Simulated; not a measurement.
# O6Pb2TeMg, r2SCAN: a self-consistent calculation at fixed positions

Program: an electronic-structure code (development build), plane waves with its own PAW datasets. The cell is disordered. It was generated, and needn't be a real material.

## Input

Lengths are in Å, energies in eV and positions fractional. Keys for the starting density, mixing and convergence are left out.

```yaml
crystal:
  lattice:
    - [5.88813, 0.170149, -0.647794]
    - [-1.109317, 5.250974, 0.670019]
    - [-0.197843, 0.198692, 4.594891]
  atoms:
    - { symbol: O, position: [0.320796, 0.812397, 0.997861] }
    - { symbol: O, position: [0.782375, 0.32288, 0.329531] }
    - { symbol: O, position: [0.005884, 0.63031, 0.672372] }
    - { symbol: O, position: [0.706969, 0.144686, 0.996384] }
    - { symbol: O, position: [0.630334, 0.79775, 0.908648] }
    - { symbol: O, position: [0.770686, 0.506124, 0.924494] }
    - { symbol: Pb, position: [0.570864, 0.641889, 0.429313] }
    - { symbol: Pb, position: [0.422767, 0.09358, 0.552834] }
    - { symbol: Te, position: [0.999038, 0.888041, 0.194196] }
    - { symbol: Mg, position: [0.269087, 0.36903, 0.963934] }
kpoints:
  mp_grid: { grid: [3, 4, 4], shift: [0.5, 0.5, 0.5] }
magnetization:
  spin_polarized: false
scf:
  occupations: { method: fermi_dirac }
  lower_state_search: "off"
hamiltonian:
  pseudopotentials: { kind: paw }
  xc: r2scan
basis:
  ecutwfc: 500
```

## Result

- Free energy: -36153.2818 eV per cell, -3615.3282 eV per atom (its zero depends on the PAW datasets)
- Energy extrapolated to zero smearing: -36153.2069 eV per cell
- Valence electrons: 90
- k-points at the start of the run: 24
- Spin: not polarised

Electrons near each atom are the smooth valence density's integral over a sphere (radii in Å: O 0.95, Pb 1.40, Te 1.40, Mg 1.40). The spheres may overlap, only waves up to 11 Å⁻¹ are summed, and the values aren't ionic charges.

| Atom | Electrons |
|---|---|
| O 1 | 5.54 |
| O 2 | 5.40 |
| O 3 | 5.42 |
| O 4 | 5.41 |
| O 5 | 5.54 |
| O 6 | 5.37 |
| Pb 7 | 12.08 |
| Pb 8 | 12.09 |
| Te 9 | 13.93 |
| Mg 10 | 8.77 |

Long-wave Fourier components of the smooth valence density, as the integral over the cell of the density times exp(-iG·r), in electrons:

| h k l | d, Å | Re | Im |
|---|---|---|---|
| 1 0 0 | 5.776 | -8.24 | 6.03 |
| 0 1 0 | 5.250 | 1.85 | 9.87 |
| 0 0 1 | 4.499 | 7.68 | -5.17 |
| 1 -1 0 | 4.256 | 3.05 | -10.6 |
| 1 0 -1 | 3.779 | 4.37 | 6.02 |
| 0 1 1 | 3.702 | 3.14 | -5.87 |
| 1 1 0 | 3.596 | -1.84 | -0.91 |
| 1 -1 -1 | 3.481 | 3.19 | 18.1 |
| 1 0 1 | 3.357 | 12.9 | -8.75 |
| 0 1 -1 | 3.188 | -1.94 | 6.73 |
| 2 0 0 | 2.888 | 0.53 | 1.49 |
| 1 1 1 | 2.847 | 3.03 | -10.5 |
| 1 -1 1 | 2.810 | 0.47 | 0.99 |
| 1 1 -1 | 2.773 | 5.58 | 24.5 |

This state isn't known to be the ground state.
